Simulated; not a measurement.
# Ce3Au3In3, r2SCAN: a self-consistent calculation at fixed positions

Program: an electronic-structure code (development build), plane waves with its own PAW datasets. The cell is strained, with displaced atoms. It was generated, and needn't be a real material.

## Input

Lengths are in Å, energies in eV and positions fractional. Keys for the starting density, mixing and convergence are left out.

```yaml
crystal:
  lattice:
    - [3.67686, 6.465031, -0.039254]
    - [-4.014429, 6.659926, -0.002729]
    - [-0.020194, -0.013401, 4.282045]
  atoms:
    - { symbol: Ce, position: [0.5805, 0.408729, 0.490093] }
    - { symbol: Ce, position: [0.407545, 0.993127, 0.533353] }
    - { symbol: Ce, position: [0.016685, 0.568251, 0.498685] }
    - { symbol: Au, position: [0.008147, 0.006781, 0.496039] }
    - { symbol: Au, position: [0.335346, 0.329851, 0.002094] }
    - { symbol: Au, position: [0.678615, 0.664889, 0.979441] }
    - { symbol: In, position: [0.253027, 0.756122, 0.016894] }
    - { symbol: In, position: [0.757687, 0.999282, 0.012743] }
    - { symbol: In, position: [0.981759, 0.24777, 0.978479] }
kpoints:
  mp_grid: { grid: [3, 3, 4], shift: [0.0, 0.5, 0.5] }
magnetization:
  spin_polarized: false
scf:
  occupations: { method: fermi_dirac, width: 0.0262 }
  lower_state_search: standard
hamiltonian:
  pseudopotentials: { kind: paw }
  xc: r2scan
basis:
  ecutwfc: 500
```

## Result

- Free energy: -76100.8571 eV per cell, -8455.6508 eV per atom (its zero depends on the PAW datasets)
- Energy extrapolated to zero smearing: -76100.8331 eV per cell
- Valence electrons: 132
- k-points at the start of the run: 18
- Spin: not polarised

Electrons near each atom are the smooth valence density's integral over a sphere (radii in Å: Ce 1.40, Au 1.40, In 1.40). The spheres may overlap, only waves up to 11 Å⁻¹ are summed, and the values aren't ionic charges.

| Atom | Electrons |
|---|---|
| Ce 1 | 9.28 |
| Ce 2 | 9.29 |
| Ce 3 | 9.27 |
| Au 4 | 18.03 |
| Au 5 | 17.99 |
| Au 6 | 17.97 |
| In 7 | 11.57 |
| In 8 | 11.54 |
| In 9 | 11.60 |

Long-wave Fourier components of the smooth valence density, as its integral over the cell times exp(-iG·r), in electrons:

| h k l | d, Å | Re | Im |
|---|---|---|---|
| 0 1 0 | 6.782 | 4.95 | -1.79 |
| 1 1 0 | 6.556 | 5.74 | -1.74 |
| 1 0 0 | 6.486 | 5.71 | -0.49 |
| 0 0 1 | 4.282 | 22.4 | 1.88 |
| 1 2 0 | 3.885 | 27.9 | 1.58 |
| 1 -1 0 | 3.842 | 24.0 | 5.25 |
| 2 1 0 | 3.718 | 25.3 | -8.71 |
| 0 1 1 | 3.629 | -13.0 | 0.59 |
| 0 1 -1 | 3.612 | -13.3 | 1.08 |
| 1 1 -1 | 3.596 | -17.9 | 4.71 |
| 1 0 -1 | 3.592 | -11.9 | 3.70 |
| 1 1 1 | 3.574 | -9.47 | -2.02 |
| 1 0 1 | 3.555 | -14.4 | 2.47 |
| 0 2 0 | 3.391 | 2.50 | 0.27 |

This state isn't known to be the ground state.
